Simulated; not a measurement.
# Fe2F6, PBE: a self-consistent calculation at fixed positions

Program: an electronic-structure code (development build), plane waves with its own PAW datasets. The cell is a known structure type with other elements put in, at an estimated volume. It was generated, and needn't be a real material.

## Input

Lengths are in Å, energies in eV and positions fractional. Keys for the starting density, mixing and convergence are left out.

```yaml
crystal:
  lattice:
    - [3.82819584, 0.0, 0.0]
    - [0.0, 3.82819584, 0.0]
    - [0.0, 0.0, 7.65639167]
  atoms:
    - { symbol: Fe, position: [0.0, 0.0, 0.0], spin: 5.0 }
    - { symbol: Fe, position: [0.0, 0.0, 0.5], spin: -5.0 }
    - { symbol: F, position: [0.5, 0.0, 0.0] }
    - { symbol: F, position: [0.5, 0.0, 0.5] }
    - { symbol: F, position: [0.0, 0.5, 0.0] }
    - { symbol: F, position: [0.0, 0.5, 0.5] }
    - { symbol: F, position: [0.0, 0.0, 0.25] }
    - { symbol: F, position: [0.0, 0.0, 0.75] }
kpoints:
  mp_grid: { grid: [5, 5, 3], shift: [0.5, 0.5, 0.0] }
magnetization:
  spin_polarized: true
scf:
  occupations: { method: fermi_dirac }
hamiltonian:
  pseudopotentials: { kind: paw }
  xc: pbe
basis:
  ecutwfc: 420
```

## Result

- Free energy: -13811.5875 eV per cell, -1726.4484 eV per atom (its zero depends on the PAW datasets)
- Energy extrapolated to zero smearing: -13811.5672 eV per cell
- Valence electrons: 74
- k-points at the start of the run: 12
- Spin: collinear
- Total spin moment of the cell: about 0.0 μB

Electrons near each atom are the smooth valence density's integral over a sphere (radii in Å: Fe 1.40, F 0.96). The spheres may overlap, only waves up to 11 Å⁻¹ are summed, and the values aren't ionic charges. The spin moments are the program's own, from other spheres that don't overlap.

| Atom | Electrons | Spin moment, μB |
|---|---|---|
| Fe 1 | 16.14 | 3.81 |
| Fe 2 | 16.14 | -3.81 |
| F 3 | 6.74 | 0.19 |
| F 4 | 6.74 | -0.19 |
| F 5 | 6.74 | 0.19 |
| F 6 | 6.74 | -0.19 |
| F 7 | 6.73 | 0.00 |
| F 8 | 6.73 | 0.00 |

Long-wave Fourier components of the smooth valence density, as its integral over the cell times exp(-iG·r), in electrons:

| h k l | d, Å | Re | Im |
|---|---|---|---|
| 0 1 0 | 3.828 | 36.8 | 0.00 |
| 1 0 0 | 3.828 | 36.8 | 0.00 |
| 0 0 2 | 3.828 | 36.8 | 0.00 |
| 1 1 0 | 2.707 | 10.6 | 0.00 |
| 1 -1 0 | 2.707 | 10.6 | 0.00 |
| 0 1 2 | 2.707 | 10.6 | 0.00 |
| 0 1 -2 | 2.707 | 10.6 | 0.00 |
| 1 0 2 | 2.707 | 10.6 | 0.00 |
| 1 0 -2 | 2.707 | 10.6 | 0.00 |
| 1 1 2 | 2.210 | -8.17 | 0.00 |
| 1 1 -2 | 2.210 | -8.17 | 0.00 |
| 1 -1 2 | 2.210 | -8.17 | 0.00 |
| 1 -1 -2 | 2.210 | -8.17 | 0.00 |
| 0 2 0 | 1.914 | 38.9 | 0.00 |

This state isn't known to be the ground state.
